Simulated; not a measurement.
# Nd2Ga4, PBE: a self-consistent calculation at fixed positions

Program: an electronic-structure code (development build), plane waves with its own PAW datasets. The cell matches entry 1539627 of the Crystallography Open Database, at 0.968 times its volume per atom.

## Input

Lengths are in Å, energies in eV and positions fractional. Keys for the starting density, mixing and convergence are left out.

```yaml
crystal:
  lattice:
    - [4.23724593, 0.0, 0.0]
    - [-4.23724593, 7.33913155, 0.0]
    - [0.0, 0.0, 4.23823524]
  atoms:
    - { symbol: Nd, position: [0.0, 0.0, 0.0], spin: 3.0 }
    - { symbol: Nd, position: [0.0, 0.5, 0.0], spin: 3.0 }
    - { symbol: Ga, position: [0.3333, 0.33335, 0.5] }
    - { symbol: Ga, position: [0.3333, 0.83335, 0.5] }
    - { symbol: Ga, position: [0.6666, 0.16665, 0.5] }
    - { symbol: Ga, position: [0.6666, 0.66665, 0.5] }
kpoints:
  mp_grid: { grid: [5, 3, 4], shift: [0.5, 0.5, 0.5] }
magnetization:
  spin_polarized: true
scf:
  occupations: { method: fermi_dirac, width: 0.0332 }
hamiltonian:
  pseudopotentials: { kind: paw }
  xc: pbe
basis:
  ecutwfc: 420
```

## Result

- Free energy: -29797.6446 eV per cell, -4966.2741 eV per atom (its zero depends on the PAW datasets)
- Energy extrapolated to zero smearing: -29797.6349 eV per cell
- Valence electrons: 80
- k-points at the start of the run: 30 (the crystal's symmetry wasn't imposed)
- Spin: collinear
- Total spin moment of the cell: about 6.9 μB

Electrons near each atom are the smooth valence density's integral over a sphere (radii in Å: Nd 1.40, Ga 1.40). The spheres may overlap, only waves up to 11 Å⁻¹ are summed, and the values aren't ionic charges. The spin moments are the program's own, from other spheres that don't overlap.

| Atom | Electrons | Spin moment, μB |
|---|---|---|
| Nd 1 | 11.49 | 3.27 |
| Nd 2 | 11.49 | 3.27 |
| Ga 3 | 12.32 | -0.01 |
| Ga 4 | 12.32 | -0.01 |
| Ga 5 | 12.32 | -0.01 |
| Ga 6 | 12.32 | -0.01 |

Long-wave Fourier components of the smooth valence density, as its integral over the cell times exp(-iG·r), in electrons:

| h k l | d, Å | Re | Im |
|---|---|---|---|
| 0 0 1 | 4.238 | -24.1 | 0.00 |
| 0 2 0 | 3.670 | -3.93 | 0.00 |
| 1 0 0 | 3.670 | -3.94 | -0.01 |
| 1 -2 0 | 3.670 | -3.94 | -0.01 |
| 0 2 1 | 2.774 | 29.1 | 0.00 |
| 0 2 -1 | 2.774 | 29.1 | 0.00 |
| 1 0 1 | 2.774 | 29.2 | 0.01 |
| 1 0 -1 | 2.774 | 29.1 | 0.01 |
| 1 -2 1 | 2.774 | 29.2 | 0.01 |
| 1 -2 -1 | 2.774 | 29.2 | 0.01 |
| 0 0 2 | 2.119 | 36.1 | 0.00 |
| 1 2 0 | 2.119 | 36.1 | 0.01 |
| 1 -4 0 | 2.119 | 36.1 | 0.01 |
| 2 -2 0 | 2.119 | 36.1 | 0.02 |

This state isn't known to be the ground state. An open f shell has many self-consistent states, and a run often ends in a higher one.
